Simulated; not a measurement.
# C2Mg2, r2SCAN: a self-consistent calculation at fixed positions

Program: an electronic-structure code (development build), plane waves with its own PAW datasets. The cell is a known structure type with other elements put in, at an estimated volume. It was generated, and needn't be a real material.

## Input

Lengths are in Å, energies in eV and positions fractional. Keys for the starting density, mixing and convergence are left out.

```yaml
crystal:
  lattice:
    - [0.0, 3.349019, 0.0]
    - [3.189921, -1.67451, 0.0]
    - [2.17205, 1.67451, -6.300293]
  atoms:
    - { symbol: C, position: [0.5, 0.75, 0.75] }
    - { symbol: C, position: [0.5, 0.25, 0.25] }
    - { symbol: Mg, position: [0.0, 0.0, 0.0] }
    - { symbol: Mg, position: [0.0, 0.5, 0.5] }
kpoints:
  mp_grid: { grid: [6, 6, 3], shift: [0.0, 0.5, 0.0] }
magnetization:
  spin_polarized: false
scf:
  occupations: { method: cold, width: 0.0372 }
  lower_state_search: "off"
hamiltonian:
  pseudopotentials: { kind: paw }
  xc: r2scan
basis:
  ecutwfc: 500
```

## Result

- Free energy: -4349.4164 eV per cell, -1087.3541 eV per atom (its zero depends on the PAW datasets)
- Energy extrapolated to zero smearing: -4349.4163 eV per cell
- Valence electrons: 28
- k-points at the start of the run: 54
- Spin: not polarised

Electrons near each atom are the smooth valence density's integral over a sphere (radii in Å: C 1.06, Mg 1.40). The spheres may overlap, only waves up to 11 Å⁻¹ are summed, and the values aren't ionic charges.

| Atom | Electrons |
|---|---|
| C 1 | 3.24 |
| C 2 | 3.24 |
| Mg 3 | 8.78 |
| Mg 4 | 8.78 |

Long-wave Fourier components of the smooth valence density, as its integral over the cell times exp(-iG·r), in electrons:

| h k l | d, Å | Re | Im |
|---|---|---|---|
| 0 0 2 | 3.150 | 9.58 | 0.00 |
| 0 1 1 | 3.149 | 9.56 | 0.00 |
| 1 0 0 | 2.757 | 9.45 | 0.00 |
| 1 -1 1 | 2.757 | 9.45 | 0.00 |
| 1 0 2 | 2.603 | 17.0 | 0.00 |
| 1 -1 -1 | 2.603 | 17.0 | 0.00 |
| 0 1 -1 | 2.429 | 15.8 | 0.00 |
| 0 1 3 | 2.068 | 13.9 | 0.00 |
| 1 0 -2 | 1.776 | 12.1 | 0.00 |
| 1 -1 3 | 1.776 | 12.1 | 0.00 |
| 1 -2 0 | 1.776 | 12.1 | 0.00 |
| 1 1 1 | 1.776 | 12.1 | 0.00 |
| 2 -1 1 | 1.675 | 11.7 | 0.00 |
| 1 -1 -3 | 1.655 | 9.06 | 0.00 |

This state isn't known to be the ground state.
